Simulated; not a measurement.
# Ru4Hf2, PBE: a self-consistent calculation at fixed positions

Program: an electronic-structure code (development build), plane waves with its own PAW datasets. The cell is a known structure type with other elements put in, at an estimated volume. It was generated, and needn't be a real material.

## Input

Lengths are in Å, energies in eV and positions fractional. Keys for the starting density, mixing and convergence are left out.

```yaml
crystal:
  lattice:
    - [0.0, 3.580066, 3.580066]
    - [3.580066, 0.0, 3.580066]
    - [3.580066, 3.580066, 0.0]
  atoms:
    - { symbol: Ru, position: [0.625, 0.625, 0.625] }
    - { symbol: Ru, position: [0.125, 0.625, 0.625] }
    - { symbol: Ru, position: [0.625, 0.625, 0.125] }
    - { symbol: Ru, position: [0.625, 0.125, 0.625] }
    - { symbol: Hf, position: [0.0, 0.0, 0.0] }
    - { symbol: Hf, position: [0.25, 0.25, 0.25] }
kpoints:
  mp_grid: { grid: [4, 4, 4], shift: [0.0, 0.0, 0.0] }
magnetization:
  spin_polarized: false
scf:
  occupations: { method: cold, width: 0.0463 }
  lower_state_search: "off"
hamiltonian:
  pseudopotentials: { kind: paw }
  xc: pbe
basis:
  ecutwfc: 420
```

## Result

- Free energy: -54959.0412 eV per cell, -9159.8402 eV per atom (its zero depends on the PAW datasets)
- Energy extrapolated to zero smearing: -54959.0399 eV per cell
- Valence electrons: 116
- k-points at the start of the run: 8
- Spin: not polarised

Electrons near each atom are the smooth valence density's integral over a sphere (radii in Å: Ru 1.40, Hf 1.40). The spheres may overlap, only waves up to 11 Å⁻¹ are summed, and the values aren't ionic charges.

| Atom | Electrons |
|---|---|
| Ru 1 | 15.63 |
| Ru 2 | 15.63 |
| Ru 3 | 15.63 |
| Ru 4 | 15.63 |
| Hf 5 | 24.10 |
| Hf 6 | 24.10 |

Long-wave Fourier components of the smooth valence density, as its integral over the cell times exp(-iG·r), in electrons:

| h k l | d, Å | Re | Im |
|---|---|---|---|
| 0 0 1 | 4.134 | 3.49 | -3.49 |
| 0 1 0 | 4.134 | 3.49 | -3.49 |
| 1 0 0 | 4.134 | 3.49 | -3.49 |
| 1 1 1 | 4.134 | 3.49 | 3.49 |
| 1 2 1 | 2.531 | 30.5 | 0.00 |
| 2 1 1 | 2.531 | 30.5 | 0.00 |
| 0 1 -1 | 2.531 | 30.5 | 0.00 |
| 1 0 -1 | 2.531 | 30.5 | 0.00 |
| 1 1 2 | 2.531 | 30.5 | 0.00 |
| 1 -1 0 | 2.531 | 30.5 | 0.00 |
| 0 1 2 | 2.159 | 22.4 | 22.4 |
| 0 2 1 | 2.159 | 22.4 | 22.4 |
| 1 0 2 | 2.159 | 22.4 | 22.4 |
| 1 1 -1 | 2.159 | 22.4 | -22.4 |

This state isn't known to be the ground state.
